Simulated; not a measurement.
# Te2Sn2U2, PBE +U: a self-consistent calculation at fixed positions

Program: an electronic-structure code (development build), plane waves with its own PAW datasets. The cell matches entry 1537527 of the Crystallography Open Database, at 1.012 times its volume per atom.

## Input

Lengths are in Å, energies in eV and positions fractional. Keys for the starting density, mixing and convergence are left out.

```yaml
crystal:
  lattice:
    - [4.27591866, 0.0, 0.0]
    - [0.0, 4.27591866, 0.0]
    - [0.0, 0.0, 9.1662823]
  atoms:
    - { symbol: Te, position: [0.0, 0.5, 0.6287] }
    - { symbol: Te, position: [0.5, 0.0, 0.3713] }
    - { symbol: Sn, position: [0.0, 0.0, 0.0] }
    - { symbol: Sn, position: [0.5, 0.5, 0.0] }
    - { symbol: U, position: [0.0, 0.5, 0.2734], spin: 2.0 }
    - { symbol: U, position: [0.5, 0.0, 0.7266], spin: -2.0 }
kpoints:
  mp_grid: { grid: [4, 4, 2], shift: [0.0, 0.0, 0.0] }
magnetization:
  spin_polarized: true
scf:
  occupations: { method: gaussian, width: 0.0449 }
hamiltonian:
  pseudopotentials: { kind: paw }
  xc: pbe
  hubbard:
    projectors: all-electron-ortho-atomic
    sites: [{ species: U, l: f, u_eff: 4.99 }]
basis:
  ecutwfc: 420
```

## Result

- Free energy: -54189.1856 eV per cell, -9031.5309 eV per atom (its zero depends on the PAW datasets)
- Energy extrapolated to zero smearing: -54189.1839 eV per cell
- Valence electrons: 88
- k-points at the start of the run: 20 (the crystal's symmetry wasn't imposed)
- Spin: collinear
- Total spin moment of the cell: about 0.0 μB

Electrons near each atom are the smooth valence density's integral over a sphere (radii in Å: Te 1.40, Sn 1.40, U 1.40). The spheres may overlap, only waves up to 11 Å⁻¹ are summed, and the values aren't ionic charges. The spin moments are the program's own, from other spheres that don't overlap.

| Atom | Electrons | Spin moment, μB |
|---|---|---|
| Te 1 | 14.25 | 0.03 |
| Te 2 | 14.25 | -0.03 |
| Sn 3 | 12.33 | 0.00 |
| Sn 4 | 12.33 | 0.00 |
| U 5 | 10.95 | 2.77 |
| U 6 | 10.95 | -2.77 |

Long-wave Fourier components of the smooth valence density, as the integral over the cell of the density times exp(-iG·r), in electrons:

| h k l | d, Å | Re | Im |
|---|---|---|---|
| 0 0 1 | 9.166 | 1.78 | 0.00 |
| 0 0 2 | 4.583 | 2.91 | 0.00 |
| 0 1 1 | 3.875 | 0.00 | -1.11 |
| 0 1 -1 | 3.875 | 0.00 | 1.11 |
| 1 0 1 | 3.875 | 0.00 | 1.11 |
| 1 0 -1 | 3.875 | 0.00 | -1.10 |
| 0 1 2 | 3.127 | 0.00 | 16.1 |
| 0 1 -2 | 3.127 | 0.00 | -16.1 |
| 1 0 2 | 3.127 | 0.00 | -16.1 |
| 1 0 -2 | 3.127 | 0.00 | 16.1 |
| 0 0 3 | 3.055 | 35.6 | 0.00 |
| 1 1 0 | 3.023 | -13.7 | 0.00 |
| 1 -1 0 | 3.023 | -13.7 | 0.00 |
| 1 1 1 | 2.871 | 29.7 | 0.00 |

This state isn't known to be the ground state. An open f shell has many self-consistent states, and a run often ends in a higher one.
